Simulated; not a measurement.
# Ir3Fe2, a composed functional: a self-consistent calculation at fixed positions

Program: an electronic-structure code (development build), plane waves with its own PAW datasets. The cell is a crystal's, with a point defect. It was generated, and needn't be a real material.

## Input

Lengths are in Å, energies in eV and positions fractional. Keys for the starting density, mixing and convergence are left out.

```yaml
crystal:
  lattice:
    - [0.024601, 3.402582, 3.478402]
    - [3.415033, 0.035569, 3.467433]
    - [3.448871, 3.425452, 0.001731]
  atoms:
    - { symbol: Ir, position: [0.611527, 0.621197, 0.64003] }
    - { symbol: Ir, position: [0.106103, 0.637586, 0.633136] }
    - { symbol: Ir, position: [0.62213, 0.102119, 0.628802] }
    - { symbol: Fe, position: [0.993158, 0.987965, 0.014477] }
    - { symbol: Fe, position: [0.259606, 0.238786, 0.253149] }
kpoints:
  mp_grid: { grid: [5, 5, 5], shift: [0.0, 0.0, 0.0] }
magnetization:
  spin_polarized: false
scf:
  occupations: { method: tetrahedron }
  lower_state_search: "off"
hamiltonian:
  pseudopotentials: { kind: paw }
  xc: { exchange: { rpbe: 0.76, rpw86: 0.24 }, correlation: pbesol }
basis:
  ecutwfc: 420
```

## Result

- Free energy: -44921.5537 eV per cell, -8984.3107 eV per atom (its zero depends on the PAW datasets)
- Valence electrons: 83
- k-points at the start of the run: 63
- Spin: not polarised

Electrons near each atom are the smooth valence density's integral over a sphere (radii in Å: Ir 1.40, Fe 1.40). The spheres may overlap, only waves up to 11 Å⁻¹ are summed, and the values aren't ionic charges.

| Atom | Electrons |
|---|---|
| Ir 1 | 16.35 |
| Ir 2 | 16.43 |
| Ir 3 | 16.45 |
| Fe 4 | 15.38 |
| Fe 5 | 15.36 |

Long-wave Fourier components of the smooth valence density, as its integral over the cell times exp(-iG·r), in electrons:

| h k l | d, Å | Re | Im |
|---|---|---|---|
| 1 1 1 | 3.983 | 5.47 | 3.74 |
| 0 0 1 | 3.981 | -11.9 | 13.3 |
| 1 0 0 | 3.945 | 3.58 | -3.52 |
| 0 1 0 | 3.928 | 6.81 | -1.47 |
| 1 1 0 | 3.472 | -1.12 | 12.4 |
| 0 1 1 | 3.419 | -3.56 | -11.8 |
| 1 0 1 | 3.396 | -0.90 | -10.6 |
| 1 0 -1 | 2.440 | 27.5 | 1.29 |
| 1 2 1 | 2.433 | 12.3 | -1.57 |
| 2 1 1 | 2.432 | 12.0 | -0.41 |
| 1 1 2 | 2.430 | 27.5 | 0.12 |
| 0 1 -1 | 2.423 | 27.3 | 1.89 |
| 1 -1 0 | 2.389 | 12.1 | -1.67 |
| 2 2 1 | 2.090 | 23.3 | -18.3 |

This state isn't known to be the ground state.
